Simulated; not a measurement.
# F3Au, PBE: a self-consistent calculation at fixed positions

Program: an electronic-structure code (development build), plane waves with its own PAW datasets. The cell is a crystal's, with a point defect. It was generated, and needn't be a real material.

## Input

Lengths are in Å, energies in eV and positions fractional. Keys for the starting density, mixing and convergence are left out.

```yaml
crystal:
  lattice:
    - [2.918317, 1.73794, 0.004251]
    - [2.917277, -1.736197, -0.001023]
    - [-0.004273, -0.011704, -7.702757]
  atoms:
    - { symbol: F, position: [0.63817, 0.994727, 0.922659] }
    - { symbol: F, position: [0.021029, 0.329834, 0.60541] }
    - { symbol: F, position: [0.403321, 0.012442, 0.100498] }
    - { symbol: Au, position: [0.930514, 0.66045, 0.413203] }
kpoints:
  mp_grid: { grid: [6, 6, 3], shift: [0.0, 0.0, 0.5] }
magnetization:
  spin_polarized: false
scf:
  occupations: { method: fermi_dirac, width: 0.0171 }
  lower_state_search: "off"
hamiltonian:
  pseudopotentials: { kind: paw }
  xc: pbe
basis:
  ecutwfc: 420
```

## Result

- Free energy: -15565.5506 eV per cell, -3891.3876 eV per atom (its zero depends on the PAW datasets)
- Energy extrapolated to zero smearing: -15565.5493 eV per cell
- Valence electrons: 40
- k-points at the start of the run: 56
- Spin: not polarised

Electrons near each atom are the smooth valence density's integral over a sphere (radii in Å: F 0.96, Au 1.40). The spheres may overlap, only waves up to 11 Å⁻¹ are summed, and the values aren't ionic charges.

| Atom | Electrons |
|---|---|
| F 1 | 6.43 |
| F 2 | 6.72 |
| F 3 | 6.46 |
| Au 4 | 17.89 |

Long-wave Fourier components of the smooth valence density, as the integral over the cell of the density times exp(-iG·r), in electrons:

| h k l | d, Å | Re | Im |
|---|---|---|---|
| 0 0 1 | 7.703 | -8.82 | -5.62 |
| 0 0 2 | 3.851 | 13.0 | 5.79 |
| 1 0 0 | 2.986 | 8.04 | 5.11 |
| 0 1 0 | 2.984 | 1.56 | 4.78 |
| 1 1 0 | 2.918 | -20.6 | 2.97 |
| 1 0 -1 | 2.787 | -17.9 | -1.30 |
| 0 1 1 | 2.785 | 22.6 | -3.53 |
| 1 0 1 | 2.781 | -19.3 | -3.30 |
| 0 1 -1 | 2.781 | 8.17 | -5.39 |
| 1 1 -1 | 2.730 | 1.40 | -4.24 |
| 1 1 1 | 2.728 | 5.90 | 3.35 |
| 0 0 3 | 2.568 | 1.62 | -5.45 |
| 1 0 -2 | 2.363 | 11.6 | -1.15 |
| 0 1 2 | 2.361 | -9.97 | -0.19 |

This state isn't known to be the ground state.
